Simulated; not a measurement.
# Ir6Hf2, PBE: a self-consistent calculation at fixed positions

Program: an electronic-structure code (development build), plane waves with its own PAW datasets. The cell is disordered. It was generated, and needn't be a real material.

## Input

Lengths are in Å, energies in eV and positions fractional. Keys for the starting density, mixing and convergence are left out.

```yaml
crystal:
  lattice:
    - [5.346347, -0.485331, -0.375403]
    - [0.196357, 4.654214, 0.007596]
    - [0.091796, 0.836486, 5.334198]
  atoms:
    - { symbol: Ir, position: [0.519879, 0.605763, 0.992617] }
    - { symbol: Ir, position: [0.854051, 0.720249, 0.315677] }
    - { symbol: Ir, position: [0.837583, 0.202945, 0.501398] }
    - { symbol: Ir, position: [0.234502, 0.437094, 0.334178] }
    - { symbol: Ir, position: [0.493035, 0.830101, 0.540145] }
    - { symbol: Ir, position: [0.394387, 0.07238, 0.102666] }
    - { symbol: Hf, position: [0.074481, 0.766471, 0.782188] }
    - { symbol: Hf, position: [0.868852, 0.217232, 0.000257] }
kpoints:
  mp_grid: { grid: [4, 4, 4], shift: [0.5, 0.5, 0.0] }
magnetization:
  spin_polarized: false
scf:
  occupations: { method: fermi_dirac }
  lower_state_search: "off"
hamiltonian:
  pseudopotentials: { kind: paw }
  xc: pbe
basis:
  ecutwfc: 420
```

## Result

- Free energy: -103051.7744 eV per cell, -12881.4718 eV per atom (its zero depends on the PAW datasets)
- Energy extrapolated to zero smearing: -103051.6447 eV per cell
- Valence electrons: 154
- k-points at the start of the run: 32
- Spin: not polarised

Electrons near each atom are the smooth valence density's integral over a sphere (radii in Å: Ir 1.40, Hf 1.40). The spheres may overlap, only waves up to 11 Å⁻¹ are summed, and the values aren't ionic charges.

| Atom | Electrons |
|---|---|
| Ir 1 | 16.48 |
| Ir 2 | 16.49 |
| Ir 3 | 16.41 |
| Ir 4 | 16.30 |
| Ir 5 | 16.33 |
| Ir 6 | 16.35 |
| Hf 7 | 24.23 |
| Hf 8 | 24.37 |

Long-wave Fourier components of the smooth valence density, as its integral over the cell times exp(-iG·r), in electrons:

| h k l | d, Å | Re | Im |
|---|---|---|---|
| 1 0 0 | 5.366 | 13.3 | 7.98 |
| 0 0 1 | 5.324 | 11.7 | -7.40 |
| 0 1 0 | 4.597 | 3.68 | 9.55 |
| 1 0 -1 | 3.896 | -3.48 | -11.0 |
| 0 1 1 | 3.780 | -17.5 | -5.24 |
| 1 0 1 | 3.672 | 2.15 | 12.5 |
| 1 -1 0 | 3.559 | -15.6 | 14.0 |
| 1 1 0 | 3.426 | 14.0 | -2.06 |
| 0 1 -1 | 3.241 | 18.1 | -19.7 |
| 1 -1 -1 | 3.203 | -8.41 | 4.24 |
| 1 1 1 | 2.988 | 15.2 | 16.7 |
| 1 1 -1 | 2.785 | 17.3 | -33.9 |
| 1 -1 1 | 2.763 | 9.92 | -19.6 |
| 2 0 0 | 2.683 | 12.7 | 24.8 |

This state isn't known to be the ground state.
